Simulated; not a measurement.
# Cd2Ru2, PBE with spin-orbit coupling: a self-consistent calculation at fixed positions

Program: an electronic-structure code (development build), plane waves with its own PAW datasets. The cell is a known structure type with other elements put in, at an estimated volume. It was generated, and needn't be a real material.

## Input

Lengths are in Å, energies in eV and positions fractional. Keys for the starting density, mixing and convergence are left out.

```yaml
crystal:
  lattice:
    - [3.97655067, 0.0, 0.0]
    - [-1.98827534, 3.44379811, 0.0]
    - [0.0, 0.0, 6.45542746]
  atoms:
    - { symbol: Cd, position: [0.3333, 0.6667, 0.0] }
    - { symbol: Cd, position: [0.6666, 0.3333, 0.5] }
    - { symbol: Ru, position: [0.3333, 0.6667, 0.375], spin: 2, spin_axis: [0.0, 0.0, 1.0] }
    - { symbol: Ru, position: [0.6666, 0.3333, 0.875], spin: 2, spin_axis: [0.0, 0.0, 1.0] }
kpoints:
  mp_grid: { grid: [5, 5, 3], shift: [0.0, 0.0, 0.5] }
magnetization:
  noncollinear: true
  spin_orbit: true
scf:
  occupations: { method: fermi_dirac }
hamiltonian:
  pseudopotentials: { kind: paw_fr }
  xc: pbe
basis:
  ecutwfc: 420
```

## Result

- Free energy: -28266.1226 eV per cell, -7066.5307 eV per atom (its zero depends on the PAW datasets)
- Energy extrapolated to zero smearing: -28266.0263 eV per cell
- Valence electrons: 72
- k-points at the start of the run: 22
- Spin: spinor wavefunctions
- Total spin moment of the cell: about (0.0, 0.0, 2.9) μB

Electrons near each atom are the smooth valence density's integral over a sphere (radii in Å: Cd 1.40, Ru 1.40). The spheres may overlap, only waves up to 11 Å⁻¹ are summed, and the values aren't ionic charges. The spin moments are the program's own, under a smooth weight round each atom that overlaps its neighbours', so an atom can show some of a neighbour's spin and they needn't add up to the total.

| Atom | Electrons | Spin moment (x, y, z), μB |
|---|---|---|
| Cd 1 | 19.28 | 0.00, 0.00, 0.10 |
| Cd 2 | 19.28 | 0.00, 0.00, 0.10 |
| Ru 3 | 15.17 | 0.00, 0.00, 1.16 |
| Ru 4 | 15.17 | 0.00, 0.00, 1.16 |

Long-wave Fourier components of the smooth valence density, as its integral over the cell times exp(-iG·r), in electrons:

| h k l | d, Å | Re | Im |
|---|---|---|---|
| 0 1 0 | 3.444 | -25.3 | 0.00 |
| 1 0 0 | 3.444 | -25.4 | -0.01 |
| 1 -1 0 | 3.444 | -25.4 | -0.01 |
| 0 0 2 | 3.228 | 28.1 | 20.5 |
| 0 1 1 | 3.038 | 11.9 | 11.5 |
| 0 1 -1 | 3.038 | -11.9 | 11.5 |
| 1 0 1 | 3.038 | -11.9 | -11.5 |
| 1 0 -1 | 3.038 | 11.9 | -11.5 |
| 1 -1 1 | 3.038 | 11.9 | 11.5 |
| 1 -1 -1 | 3.038 | -11.9 | 11.5 |
| 0 1 2 | 2.355 | -11.0 | -7.46 |
| 0 1 -2 | 2.355 | -11.0 | 7.46 |
| 1 0 2 | 2.355 | -11.0 | -7.47 |
| 1 0 -2 | 2.355 | -11.0 | 7.46 |

This state isn't known to be the ground state.
